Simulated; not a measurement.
# CuRu, PBE: a self-consistent calculation at fixed positions

Program: an electronic-structure code (development build), plane waves with its own PAW datasets. The cell is a known structure type with other elements put in, then strained and with its atoms displaced. It was generated, and needn't be a real material.

## Input

Lengths are in Å, energies in eV and positions fractional. Keys for the starting density, mixing and convergence are left out.

```yaml
crystal:
  lattice:
    - [2.986997, -0.004075, 0.003634]
    - [-0.004075, 2.984164, 0.000294]
    - [0.003634, 0.000294, 2.978055]
  atoms:
    - { symbol: Cu, position: [0.001945, 0.007294, 0.015259] }
    - { symbol: Ru, position: [0.496187, 0.493265, 0.532371] }
kpoints:
  mp_grid: { grid: [6, 6, 6], shift: [0.0, 0.0, 0.5] }
magnetization:
  spin_polarized: false
scf:
  occupations: { method: fermi_dirac }
  lower_state_search: "off"
hamiltonian:
  pseudopotentials: { kind: paw }
  xc: pbe
basis:
  ecutwfc: 420
```

## Result

- Free energy: -12502.9713 eV per cell, -6251.4856 eV per atom (its zero depends on the PAW datasets)
- Energy extrapolated to zero smearing: -12502.9210 eV per cell
- Valence electrons: 35
- k-points at the start of the run: 108
- Spin: not polarised

Electrons near each atom are the smooth valence density's integral over a sphere (radii in Å: Cu 1.40, Ru 1.40). The spheres may overlap, only waves up to 11 Å⁻¹ are summed, and the values aren't ionic charges.

| Atom | Electrons |
|---|---|
| Cu 1 | 19.00 |
| Ru 2 | 15.17 |

Long-wave Fourier components of the smooth valence density, as its integral over the cell times exp(-iG·r), in electrons:

| h k l | d, Å | Re | Im |
|---|---|---|---|
| 1 0 0 | 2.987 | 4.93 | -0.41 |
| 0 1 0 | 2.984 | 4.92 | -1.07 |
| 0 0 1 | 2.978 | 5.08 | 0.55 |
| 1 -1 0 | 2.114 | 18.1 | 0.28 |
| 1 0 1 | 2.111 | 17.9 | -2.39 |
| 1 1 0 | 2.108 | 18.0 | -0.27 |
| 0 1 1 | 2.108 | 17.8 | -2.66 |
| 0 1 -1 | 2.108 | 17.8 | 2.11 |
| 1 0 -1 | 2.106 | 17.8 | 2.39 |
| 1 -1 1 | 1.725 | 5.67 | 0.34 |
| 1 -1 -1 | 1.722 | 5.57 | 0.48 |
| 1 1 1 | 1.722 | 5.50 | -0.93 |
| 1 1 -1 | 1.719 | 5.72 | -0.78 |
| 2 0 0 | 1.494 | 11.6 | -0.06 |

This state isn't known to be the ground state.
